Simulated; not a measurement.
# Rh4Si4Nb3, PBE with spin-orbit coupling: a self-consistent calculation at fixed positions

Program: an electronic-structure code (development build), plane waves with its own PAW datasets. The cell is a crystal's, with a point defect. It was generated, and needn't be a real material.

## Input

Lengths are in Å, energies in eV and positions fractional. Keys for the starting density, mixing and convergence are left out.

```yaml
crystal:
  lattice:
    - [6.509531, -0.001036, -0.000752]
    - [-0.000608, 3.823344, -0.000203]
    - [-0.000859, -0.000394, 7.439106]
  atoms:
    - { symbol: Rh, position: [0.143612, 0.245067, 0.558554] }
    - { symbol: Rh, position: [0.358979, 0.742879, 0.054421] }
    - { symbol: Rh, position: [0.647282, 0.260889, 0.941129] }
    - { symbol: Rh, position: [0.848256, 0.755892, 0.432792] }
    - { symbol: Si, position: [0.766196, 0.255161, 0.625797] }
    - { symbol: Si, position: [0.724309, 0.748593, 0.128504] }
    - { symbol: Si, position: [0.270032, 0.245098, 0.86913] }
    - { symbol: Si, position: [0.236449, 0.749831, 0.374227] }
    - { symbol: Nb, position: [0.018289, 0.249803, 0.172468] }
    - { symbol: Nb, position: [0.520882, 0.244688, 0.319764] }
    - { symbol: Nb, position: [0.977217, 0.740776, 0.831158] }
kpoints:
  mp_grid: { grid: [3, 5, 3], shift: [0.5, 0.0, 0.0] }
magnetization:
  noncollinear: true
  spin_orbit: true
scf:
  occupations: { method: fermi_dirac }
hamiltonian:
  pseudopotentials: { kind: paw_fr }
  xc: pbe
basis:
  ecutwfc: 420
```

## Result

- Free energy: -41828.5231 eV per cell, -3802.5930 eV per atom (its zero depends on the PAW datasets)
- Energy extrapolated to zero smearing: -41828.3644 eV per cell
- Valence electrons: 123
- k-points at the start of the run: 23
- Spin: spinor wavefunctions, with every site's spin moment under 0.01 μB

Electrons near each atom are the smooth valence density's integral over a sphere (radii in Å: Rh 1.40, Si 1.40, Nb 1.40). The spheres may overlap, only waves up to 11 Å⁻¹ are summed, and the values aren't ionic charges.

| Atom | Electrons |
|---|---|
| Rh 1 | 16.44 |
| Rh 2 | 16.50 |
| Rh 3 | 16.47 |
| Rh 4 | 16.48 |
| Si 5 | 3.59 |
| Si 6 | 4.01 |
| Si 7 | 3.69 |
| Si 8 | 3.73 |
| Nb 9 | 11.21 |
| Nb 10 | 11.22 |
| Nb 11 | 11.18 |

Long-wave Fourier components of the smooth valence density, as its integral over the cell times exp(-iG·r), in electrons:

| h k l | d, Å | Re | Im |
|---|---|---|---|
| 0 0 1 | 7.439 | 6.48 | -10.8 |
| 1 0 0 | 6.510 | 10.1 | 2.57 |
| 1 0 -1 | 4.899 | -19.2 | -8.81 |
| 1 0 1 | 4.898 | -19.2 | 8.21 |
| 0 1 0 | 3.823 | -0.80 | -8.33 |
| 0 0 2 | 3.720 | 21.9 | 7.99 |
| 0 1 -1 | 3.401 | -3.31 | 4.54 |
| 0 1 1 | 3.400 | -1.21 | 2.96 |
| 1 -1 0 | 3.297 | 1.85 | -6.55 |
| 1 1 0 | 3.296 | -0.67 | 5.96 |
| 2 0 0 | 3.255 | 4.24 | -1.68 |
| 1 0 -2 | 3.230 | 17.6 | 3.97 |
| 1 0 2 | 3.229 | -25.8 | -6.39 |
| 1 -1 -1 | 3.014 | -33.3 | 2.24 |

This state isn't known to be the ground state.
